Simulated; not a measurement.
# Au4Sb8, a composed functional: a self-consistent calculation at fixed positions

Program: an electronic-structure code (development build), plane waves with its own PAW datasets. The cell matches entry 9000052 of the Crystallography Open Database, at 1.017 times its volume per atom.

## Input

Lengths are in Å, energies in eV and positions fractional. Keys for the starting density, mixing and convergence are left out.

```yaml
crystal:
  lattice:
    - [6.68725845, 0.0, 0.0]
    - [0.0, 6.68725845, 0.0]
    - [0.0, 0.0, 6.68725845]
  atoms:
    - { symbol: Au, position: [0.0, 0.0, 0.0] }
    - { symbol: Au, position: [0.5, 0.0, 0.5] }
    - { symbol: Au, position: [0.5, 0.5, 0.0] }
    - { symbol: Au, position: [0.0, 0.5, 0.5] }
    - { symbol: Sb, position: [0.386, 0.386, 0.386] }
    - { symbol: Sb, position: [0.114, 0.614, 0.886] }
    - { symbol: Sb, position: [0.886, 0.114, 0.614] }
    - { symbol: Sb, position: [0.614, 0.886, 0.114] }
    - { symbol: Sb, position: [0.614, 0.614, 0.614] }
    - { symbol: Sb, position: [0.886, 0.386, 0.114] }
    - { symbol: Sb, position: [0.114, 0.886, 0.386] }
    - { symbol: Sb, position: [0.386, 0.114, 0.886] }
kpoints:
  mp_grid: { grid: [3, 3, 3], shift: [0.0, 0.0, 0.0] }
magnetization:
  spin_polarized: false
scf:
  occupations: { method: fermi_dirac }
  lower_state_search: "off"
hamiltonian:
  pseudopotentials: { kind: paw }
  xc: { exchange: r2scan, correlation: pbe }
basis:
  ecutwfc: 500
```

## Result

- Free energy: -104636.1112 eV per cell, -8719.6759 eV per atom (its zero depends on the PAW datasets)
- Energy extrapolated to zero smearing: -104636.0530 eV per cell
- Valence electrons: 196
- k-points at the start of the run: 4
- Spin: not polarised

Electrons near each atom are the smooth valence density's integral over a sphere (radii in Å: Au 1.40, Sb 1.40). The spheres may overlap, only waves up to 11 Å⁻¹ are summed, and the values aren't ionic charges.

| Atom | Electrons |
|---|---|
| Au 1 | 17.93 |
| Au 2 | 17.93 |
| Au 3 | 17.93 |
| Au 4 | 17.93 |
| Sb 5 | 13.14 |
| Sb 6 | 13.14 |
| Sb 7 | 13.14 |
| Sb 8 | 13.14 |
| Sb 9 | 13.14 |
| Sb 10 | 13.14 |
| Sb 11 | 13.14 |
| Sb 12 | 13.14 |

Long-wave Fourier components of the smooth valence density, as its integral over the cell times exp(-iG·r), in electrons:

| h k l | d, Å | Re | Im |
|---|---|---|---|
| 1 1 1 | 3.861 | 19.9 | 0.00 |
| 1 1 -1 | 3.861 | 19.9 | 0.00 |
| 1 -1 1 | 3.861 | 19.9 | 0.00 |
| 1 -1 -1 | 3.861 | 19.9 | 0.00 |
| 0 0 2 | 3.344 | 61.7 | 0.00 |
| 0 2 0 | 3.344 | 61.7 | 0.00 |
| 2 0 0 | 3.344 | 61.7 | 0.00 |
| 0 2 1 | 2.991 | 46.0 | 0.00 |
| 0 2 -1 | 2.991 | -46.0 | 0.00 |
| 1 0 2 | 2.991 | 46.0 | 0.00 |
| 1 0 -2 | 2.991 | -46.0 | 0.00 |
| 2 1 0 | 2.991 | 46.0 | 0.00 |
| 2 -1 0 | 2.991 | -46.0 | 0.00 |
| 1 1 2 | 2.730 | -32.0 | 0.00 |

This state isn't known to be the ground state.
